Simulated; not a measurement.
# Mn8V8, RPBE +U: a self-consistent calculation at fixed positions

Program: an electronic-structure code (development build), plane waves with its own PAW datasets. The cell is strained, with displaced atoms. It was generated, and needn't be a real material.

## Input

Lengths are in Å, energies in eV and positions fractional. Keys for the starting density, mixing and convergence are left out.

```yaml
crystal:
  lattice:
    - [5.983353, -0.069578, -0.102404]
    - [-0.12078, 5.79136, 2.832655]
    - [-0.102404, -0.013903, 5.693117]
  atoms:
    - { symbol: Mn, position: [0.998016, 0.990448, 0.007071] }
    - { symbol: Mn, position: [0.982522, 0.998445, 0.494515] }
    - { symbol: Mn, position: [0.992704, 0.514669, 0.252792] }
    - { symbol: Mn, position: [0.00096, 0.504729, 0.733027] }
    - { symbol: Mn, position: [0.50791, 0.989198, 0.021552] }
    - { symbol: Mn, position: [0.498624, 0.004261, 0.493231] }
    - { symbol: Mn, position: [0.498533, 0.487653, 0.248721] }
    - { symbol: Mn, position: [0.489736, 0.508048, 0.739317] }
    - { symbol: V, position: [0.257748, 0.259218, 0.125184] }
    - { symbol: V, position: [0.27545, 0.241995, 0.616066] }
    - { symbol: V, position: [0.243477, 0.743604, 0.379046] }
    - { symbol: V, position: [0.263787, 0.749465, 0.884206] }
    - { symbol: V, position: [0.74098, 0.230774, 0.130069] }
    - { symbol: V, position: [0.750248, 0.243546, 0.637236] }
    - { symbol: V, position: [0.766589, 0.766762, 0.374837] }
    - { symbol: V, position: [0.734758, 0.75442, 0.866493] }
kpoints:
  mp_grid: { grid: [3, 3, 4], shift: [0.0, 0.5, 0.5] }
magnetization:
  spin_polarized: false
scf:
  occupations: { method: fermi_dirac }
  lower_state_search: "off"
hamiltonian:
  pseudopotentials: { kind: paw }
  xc: rpbe
  hubbard:
    projectors: atomic
    sites:
      - { species: Mn, l: d, u_eff: 3.48 }
      - { species: V, l: d, u_eff: 6.55 }
basis:
  ecutwfc: 420
```

## Result

- Free energy: -54473.9049 eV per cell, -3404.6191 eV per atom (its zero depends on the PAW datasets)
- Energy extrapolated to zero smearing: -54473.7763 eV per cell
- Valence electrons: 224
- k-points at the start of the run: 18
- Spin: not polarised

Electrons near each atom are the smooth valence density's integral over a sphere (radii in Å: Mn 1.40, V 1.40). The spheres may overlap, only waves up to 11 Å⁻¹ are summed, and the values aren't ionic charges.

| Atom | Electrons |
|---|---|
| Mn 1 | 15.06 |
| Mn 2 | 15.12 |
| Mn 3 | 14.98 |
| Mn 4 | 14.98 |
| Mn 5 | 15.19 |
| Mn 6 | 15.21 |
| Mn 7 | 15.15 |
| Mn 8 | 15.07 |
| V 9 | 12.52 |
| V 10 | 12.51 |
| V 11 | 12.63 |
| V 12 | 12.52 |
| V 13 | 12.60 |
| V 14 | 12.53 |
| V 15 | 12.76 |
| V 16 | 12.55 |

Eigenvalues of the Hubbard occupation matrices (for one spin):

- Mn 1 3d: 0.46 0.51 0.75 0.81 0.82
- Mn 2 3d: 0.45 0.50 0.74 0.83 0.84
- Mn 3 3d: 0.43 0.48 0.75 0.81 0.85
- Mn 4 3d: 0.44 0.48 0.74 0.81 0.86
- Mn 5 3d: 0.43 0.52 0.76 0.81 0.84
- Mn 6 3d: 0.45 0.49 0.76 0.82 0.85
- Mn 7 3d: 0.48 0.52 0.75 0.78 0.82
- Mn 8 3d: 0.44 0.48 0.76 0.81 0.86
- V 9 3d: 0.21 0.26 0.38 0.69 0.72
- V 10 3d: 0.23 0.25 0.33 0.71 0.74
- V 11 3d: 0.25 0.26 0.39 0.67 0.73
- V 12 3d: 0.22 0.26 0.35 0.68 0.75
- V 13 3d: 0.23 0.27 0.39 0.67 0.72
- V 14 3d: 0.22 0.26 0.36 0.69 0.74
- V 15 3d: 0.26 0.30 0.48 0.62 0.67
- V 16 3d: 0.21 0.26 0.46 0.64 0.71

Long-wave Fourier components of the smooth valence density, as its integral over the cell times exp(-iG·r), in electrons:

| h k l | d, Å | Re | Im |
|---|---|---|---|
| 1 0 0 | 5.979 | -3.48 | 1.86 |
| 0 1 0 | 5.797 | 2.81 | 2.86 |
| 0 0 1 | 5.119 | -2.76 | -3.51 |
| 0 1 1 | 5.097 | 0.73 | -1.69 |
| 1 -1 0 | 4.212 | -0.18 | 1.47 |
| 1 1 0 | 4.114 | 0.00 | 10.4 |
| 1 -1 -1 | 3.962 | 3.21 | 2.52 |
| 1 0 -1 | 3.930 | -2.47 | 0.97 |
| 1 0 1 | 3.849 | -2.41 | -1.71 |
| 1 1 1 | 3.801 | 7.06 | -1.92 |
| 0 1 -1 | 3.205 | 2.24 | 4.35 |
| 0 2 1 | 3.189 | 0.47 | 0.28 |
| 2 0 0 | 2.990 | 17.8 | 7.54 |
| 0 2 0 | 2.898 | 17.1 | -0.71 |

This state isn't known to be the ground state.
